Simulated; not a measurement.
# Sr2Cl4O8, PBE: a self-consistent calculation at fixed positions

Program: an electronic-structure code (development build), plane waves with its own PAW datasets. The cell is a crystal's, with a point defect. It was generated, and needn't be a real material.

## Input

Lengths are in Å, energies in eV and positions fractional. Keys for the starting density, mixing and convergence are left out.

```yaml
crystal:
  lattice:
    - [6.109878, 0.03973, 0.065886]
    - [3.012577, -6.395132, 0.050375]
    - [-0.065873, 0.016345, -6.093674]
  atoms:
    - { symbol: Sr, position: [0.247716, 0.498776, 0.744564] }
    - { symbol: Sr, position: [0.75443, 0.503141, 0.24751] }
    - { symbol: Cl, position: [0.579291, 0.845832, 0.74063] }
    - { symbol: O, position: [0.934451, 0.141939, 0.747136] }
    - { symbol: Cl, position: [0.417083, 0.149469, 0.248312] }
    - { symbol: Cl, position: [0.074861, 0.846952, 0.246845] }
    - { symbol: Cl, position: [0.488074, 0.711961, 0.887986] }
    - { symbol: O, position: [0.017046, 0.281797, 0.896499] }
    - { symbol: O, position: [0.706518, 0.281313, 0.601475] }
    - { symbol: O, position: [0.799651, 0.705907, 0.607708] }
    - { symbol: O, position: [0.513652, 0.290756, 0.098109] }
    - { symbol: O, position: [0.98816, 0.716218, 0.103767] }
    - { symbol: O, position: [0.300453, 0.702803, 0.402044] }
    - { symbol: O, position: [0.196236, 0.293005, 0.403034] }
kpoints:
  mp_grid: { grid: [3, 3, 3], shift: [0.0, 0.5, 0.0] }
magnetization:
  spin_polarized: false
scf:
  occupations: { method: fermi_dirac }
  lower_state_search: "off"
hamiltonian:
  pseudopotentials: { kind: paw }
  xc: pbe
basis:
  ecutwfc: 420
```

## Result

- Free energy: -15929.5445 eV per cell, -1137.8246 eV per atom (its zero depends on the PAW datasets)
- Energy extrapolated to zero smearing: -15929.5241 eV per cell
- Valence electrons: 96
- k-points at the start of the run: 14
- Spin: not polarised

Electrons near each atom are the smooth valence density's integral over a sphere (radii in Å: Sr 1.40, Cl 1.28, O 0.95). The spheres may overlap, only waves up to 11 Å⁻¹ are summed, and the values aren't ionic charges.

| Atom | Electrons |
|---|---|
| Sr 1 | 8.04 |
| Sr 2 | 8.02 |
| Cl 3 | 7.89 |
| O 4 | 5.44 |
| Cl 5 | 6.98 |
| Cl 6 | 7.46 |
| Cl 7 | 7.20 |
| O 8 | 5.51 |
| O 9 | 5.48 |
| O 10 | 5.83 |
| O 11 | 5.65 |
| O 12 | 5.87 |
| O 13 | 5.72 |
| O 14 | 5.69 |

Long-wave Fourier components of the smooth valence density, as its integral over the cell times exp(-iG·r), in electrons:

| h k l | d, Å | Re | Im |
|---|---|---|---|
| 0 1 0 | 6.415 | -13.3 | 0.33 |
| 0 0 1 | 6.093 | -0.64 | 0.77 |
| 1 0 0 | 5.544 | 1.02 | -0.39 |
| 1 1 0 | 5.487 | -0.28 | -0.09 |
| 0 1 -1 | 4.430 | 0.25 | -0.99 |
| 0 1 1 | 4.405 | 1.10 | 0.11 |
| 1 0 -1 | 4.136 | 6.97 | -0.23 |
| 1 1 -1 | 4.122 | -6.78 | 0.01 |
| 1 0 1 | 4.066 | -6.02 | 0.63 |
| 1 1 1 | 4.034 | 6.87 | 0.72 |
| 1 -1 0 | 3.525 | 0.97 | 0.53 |
| 1 2 0 | 3.482 | -0.12 | -1.33 |
| 0 2 0 | 3.207 | -25.9 | -1.62 |
| 1 -1 -1 | 3.062 | 28.5 | -2.99 |

This state isn't known to be the ground state.
